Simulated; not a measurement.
# K3Ag3As2, PBE: a self-consistent calculation at fixed positions

Program: an electronic-structure code (development build), plane waves with its own PAW datasets. The cell is strained, with displaced atoms. It was generated, and needn't be a real material.

## Input

Lengths are in Å, energies in eV and positions fractional. Keys for the starting density, mixing and convergence are left out.

```yaml
crystal:
  lattice:
    - [3.119544, 5.241802, -0.063831]
    - [-3.102279, 5.231834, -0.031117]
    - [-3.146901, 1.67549, 7.116577]
  atoms:
    - { symbol: K, position: [0.511693, 0.988247, 0.502657] }
    - { symbol: Ag, position: [0.504465, 0.507165, 0.999138] }
    - { symbol: Ag, position: [0.001424, 0.494929, 0.002784] }
    - { symbol: Ag, position: [0.49081, 0.002044, 0.001306] }
    - { symbol: K, position: [0.096483, 0.814223, 0.275448] }
    - { symbol: K, position: [0.900325, 0.189278, 0.719191] }
    - { symbol: As, position: [0.752475, 0.495758, 0.259917] }
    - { symbol: As, position: [0.243879, 0.507173, 0.745256] }
kpoints:
  mp_grid: { grid: [4, 4, 3], shift: [0.0, 0.5, 0.0] }
magnetization:
  spin_polarized: false
scf:
  occupations: { method: fermi_dirac }
  lower_state_search: "off"
hamiltonian:
  pseudopotentials: { kind: paw }
  xc: pbe
basis:
  ecutwfc: 420
```

## Result

- Free energy: -37100.2202 eV per cell, -4637.5275 eV per atom (its zero depends on the PAW datasets)
- Energy extrapolated to zero smearing: -37100.2201 eV per cell
- Valence electrons: 114
- k-points at the start of the run: 24
- Spin: not polarised

Electrons near each atom are the smooth valence density's integral over a sphere (radii in Å: K 1.40, Ag 1.40, As 1.40). The spheres may overlap, only waves up to 11 Å⁻¹ are summed, and the values aren't ionic charges.

| Atom | Electrons |
|---|---|
| K 1 | 7.80 |
| Ag 2 | 18.13 |
| Ag 3 | 18.08 |
| Ag 4 | 18.09 |
| K 5 | 7.84 |
| K 6 | 7.84 |
| As 7 | 14.11 |
| As 8 | 14.10 |

Long-wave Fourier components of the smooth valence density, as its integral over the cell times exp(-iG·r), in electrons:

| h k l | d, Å | Re | Im |
|---|---|---|---|
| 0 0 1 | 7.115 | 40.8 | -0.25 |
| 0 1 1 | 5.182 | -11.2 | -0.27 |
| 1 0 0 | 5.173 | -11.1 | 0.01 |
| 1 1 0 | 5.107 | -11.2 | -2.31 |
| 1 0 -1 | 4.823 | -28.9 | -1.52 |
| 0 1 0 | 4.777 | -29.4 | 0.68 |
| 1 1 1 | 4.667 | -29.3 | -1.42 |
| 0 1 2 | 3.775 | 6.30 | -0.79 |
| 1 1 -1 | 3.772 | 6.37 | -1.83 |
| 1 0 1 | 3.746 | 5.86 | -1.65 |
| 0 0 2 | 3.557 | 14.7 | -0.39 |
| 1 0 -2 | 3.369 | -28.3 | 0.41 |
| 0 1 -1 | 3.335 | -27.8 | -0.23 |
| 1 1 2 | 3.280 | -27.6 | -1.28 |

This state isn't known to be the ground state.
